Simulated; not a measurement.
# Li2Hg2, r2SCAN: a self-consistent calculation at fixed positions

Program: an electronic-structure code (development build), plane waves with its own PAW datasets. The cell is disordered. It was generated, and needn't be a real material.

## Input

Lengths are in Å, energies in eV and positions fractional. Keys for the starting density, mixing and convergence are left out.

```yaml
crystal:
  lattice:
    - [4.379201, 0.066266, 0.462392]
    - [-0.40177, 3.61251, 0.212332]
    - [-0.187765, -0.093616, 4.969287]
  atoms:
    - { symbol: Li, position: [0.531471, 0.326413, 0.509579] }
    - { symbol: Li, position: [0.054513, 0.763543, 0.569992] }
    - { symbol: Hg, position: [0.836209, 0.987637, 0.091503] }
    - { symbol: Hg, position: [0.322333, 0.522648, 0.019737] }
kpoints:
  mp_grid: { grid: [4, 5, 4], shift: [0.5, 0.0, 0.5] }
magnetization:
  spin_polarized: false
scf:
  occupations: { method: fermi_dirac, width: 0.0103 }
  lower_state_search: "off"
hamiltonian:
  pseudopotentials: { kind: paw }
  xc: r2scan
basis:
  ecutwfc: 500
```

## Result

- Free energy: -28066.2986 eV per cell, -7016.5747 eV per atom (its zero depends on the PAW datasets)
- Energy extrapolated to zero smearing: -28066.2983 eV per cell
- Valence electrons: 46
- k-points at the start of the run: 40
- Spin: not polarised

Electrons near each atom are the smooth valence density's integral over a sphere (radii in Å: Li 1.40, Hg 1.40). The spheres may overlap, only waves up to 11 Å⁻¹ are summed, and the values aren't ionic charges.

| Atom | Electrons |
|---|---|
| Li 1 | 2.60 |
| Li 2 | 2.60 |
| Hg 3 | 18.67 |
| Hg 4 | 18.69 |

Long-wave Fourier components of the smooth valence density, as the integral over the cell of the density times exp(-iG·r), in electrons:

| h k l | d, Å | Re | Im |
|---|---|---|---|
| 0 0 1 | 4.956 | 26.0 | -9.96 |
| 1 0 0 | 4.375 | 1.12 | -0.98 |
| 0 1 0 | 3.622 | -0.66 | 3.39 |
| 1 0 1 | 3.403 | 5.37 | -4.63 |
| 1 0 -1 | 3.170 | -4.72 | 0.27 |
| 0 1 1 | 2.997 | -1.07 | -2.73 |
| 1 -1 0 | 2.925 | 11.0 | 18.3 |
| 0 1 -1 | 2.857 | -1.13 | 7.48 |
| 1 1 0 | 2.672 | 13.1 | 22.2 |
| 1 -1 1 | 2.527 | 15.0 | 16.3 |
| 1 -1 -1 | 2.511 | 1.59 | 23.9 |
| 0 0 2 | 2.478 | 16.8 | -13.3 |
| 1 1 1 | 2.435 | 13.0 | 10.5 |
| 1 1 -1 | 2.277 | 2.30 | 14.7 |

This state isn't known to be the ground state.
